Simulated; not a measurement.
# Pd6BaFe2, PBE: a self-consistent calculation at fixed positions

Program: an electronic-structure code (development build), plane waves with its own PAW datasets. The cell is disordered. It was generated, and needn't be a real material.

## Input

Lengths are in Å, energies in eV and positions fractional. Keys for the starting density, mixing and convergence are left out.

```yaml
crystal:
  lattice:
    - [5.512808, -0.545617, 0.122564]
    - [0.59747, 4.858718, -0.120957]
    - [-0.438928, -1.072281, 5.367982]
  atoms:
    - { symbol: Pd, position: [0.760065, 0.298884, 0.522485] }
    - { symbol: Ba, position: [0.265243, 0.13024, 0.408211] }
    - { symbol: Fe, position: [0.513086, 0.419752, 0.101076] }
    - { symbol: Fe, position: [0.448833, 0.656949, 0.77361] }
    - { symbol: Pd, position: [0.70083, 0.966282, 0.078314] }
    - { symbol: Pd, position: [0.00845, 0.159878, 0.860418] }
    - { symbol: Pd, position: [0.677132, 0.768662, 0.44734] }
    - { symbol: Pd, position: [0.016572, 0.647534, 0.797905] }
    - { symbol: Pd, position: [0.045168, 0.590195, 0.2295] }
kpoints:
  mp_grid: { grid: [3, 4, 4], shift: [0.5, 0.5, 0.0] }
magnetization:
  spin_polarized: false
scf:
  occupations: { method: fermi_dirac }
  lower_state_search: "off"
hamiltonian:
  pseudopotentials: { kind: paw }
  xc: pbe
basis:
  ecutwfc: 420
```

## Result

- Free energy: -56741.8286 eV per cell, -6304.6476 eV per atom (its zero depends on the PAW datasets)
- Energy extrapolated to zero smearing: -56741.5475 eV per cell
- Valence electrons: 150
- k-points at the start of the run: 24
- Spin: not polarised

Electrons near each atom are the smooth valence density's integral over a sphere (radii in Å: Pd 1.40, Ba 1.40, Fe 1.40). The spheres may overlap, only waves up to 11 Å⁻¹ are summed, and the values aren't ionic charges.

| Atom | Electrons |
|---|---|
| Pd 1 | 17.71 |
| Ba 2 | 7.65 |
| Fe 3 | 15.64 |
| Fe 4 | 15.76 |
| Pd 5 | 17.65 |
| Pd 6 | 17.62 |
| Pd 7 | 17.76 |
| Pd 8 | 17.70 |
| Pd 9 | 17.52 |

Long-wave Fourier components of the smooth valence density, as its integral over the cell times exp(-iG·r), in electrons:

| h k l | d, Å | Re | Im |
|---|---|---|---|
| 1 0 0 | 5.536 | 7.08 | 27.4 |
| 0 0 1 | 5.344 | 7.95 | 3.03 |
| 0 1 0 | 4.768 | -17.2 | 11.3 |
| 0 1 -1 | 4.043 | 5.12 | -0.39 |
| 1 0 -1 | 3.913 | -4.28 | -21.0 |
| 1 0 1 | 3.781 | 12.0 | -0.35 |
| 1 1 0 | 3.639 | 1.95 | 6.60 |
| 1 -1 0 | 3.587 | -0.30 | 16.2 |
| 1 1 -1 | 3.326 | -12.8 | 0.53 |
| 0 1 1 | 3.214 | -0.71 | -1.35 |
| 1 -1 1 | 3.207 | -3.11 | 10.1 |
| 1 -1 -1 | 2.792 | 17.5 | 7.46 |
| 2 0 0 | 2.768 | 21.1 | -17.6 |
| 1 1 1 | 2.767 | 25.5 | 34.5 |

This state isn't known to be the ground state.
